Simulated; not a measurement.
# PrCa2Si2, a composed functional: a self-consistent calculation at fixed positions

Program: an electronic-structure code (development build), plane waves with its own PAW datasets. The cell is a known structure type with other elements put in, at an estimated volume. It was generated, and needn't be a real material.

## Input

Lengths are in Å, energies in eV and positions fractional. Keys for the starting density, mixing and convergence are left out.

```yaml
crystal:
  lattice:
    - [0.0, 4.331739, 0.0]
    - [4.331739, 0.0, 0.0]
    - [2.165869, 2.165869, -5.686014]
  atoms:
    - { symbol: Pr, position: [0.0, 0.0, 0.0] }
    - { symbol: Ca, position: [0.75, 0.25, 0.5] }
    - { symbol: Ca, position: [0.25, 0.75, 0.5] }
    - { symbol: Si, position: [0.3807, 0.3807, 0.2386] }
    - { symbol: Si, position: [0.6193, 0.6193, 0.7614] }
kpoints:
  mp_grid: { grid: [5, 5, 3], shift: [0.0, 0.0, 0.0] }
magnetization:
  spin_polarized: false
scf:
  occupations: { method: fermi_dirac }
  lower_state_search: "off"
hamiltonian:
  pseudopotentials: { kind: paw }
  xc: { exchange: pbe, correlation: pbe }
basis:
  ecutwfc: 420
```

## Result

- Free energy: -11838.6826 eV per cell, -2367.7365 eV per atom (its zero depends on the PAW datasets)
- Energy extrapolated to zero smearing: -11838.4384 eV per cell
- Valence electrons: 41
- k-points at the start of the run: 24
- Spin: not polarised

Electrons near each atom are the smooth valence density's integral over a sphere (radii in Å: Pr 1.40, Ca 1.40, Si 1.40). The spheres may overlap, only waves up to 11 Å⁻¹ are summed, and the values aren't ionic charges.

| Atom | Electrons |
|---|---|
| Pr 1 | 10.36 |
| Ca 2 | 8.94 |
| Ca 3 | 8.94 |
| Si 4 | 3.45 |
| Si 5 | 3.45 |

Long-wave Fourier components of the smooth valence density, as its integral over the cell times exp(-iG·r), in electrons:

| h k l | d, Å | Re | Im |
|---|---|---|---|
| 0 0 1 | 5.686 | -6.13 | 0.00 |
| 0 1 0 | 4.048 | 4.78 | 0.00 |
| 0 1 1 | 4.048 | 4.78 | 0.00 |
| 1 0 0 | 4.048 | 4.78 | 0.00 |
| 1 0 1 | 4.048 | 4.78 | 0.00 |
| 1 1 1 | 3.063 | -3.45 | 0.00 |
| 1 -1 0 | 3.063 | -3.46 | 0.00 |
| 0 1 2 | 2.853 | 6.49 | 0.00 |
| 0 1 -1 | 2.853 | 6.49 | 0.00 |
| 1 0 2 | 2.853 | 6.49 | 0.00 |
| 1 0 -1 | 2.853 | 6.49 | 0.00 |
| 0 0 2 | 2.843 | 13.9 | 0.00 |
| 1 1 0 | 2.697 | 15.0 | 0.00 |
| 1 1 2 | 2.697 | 15.0 | 0.00 |

This state isn't known to be the ground state.
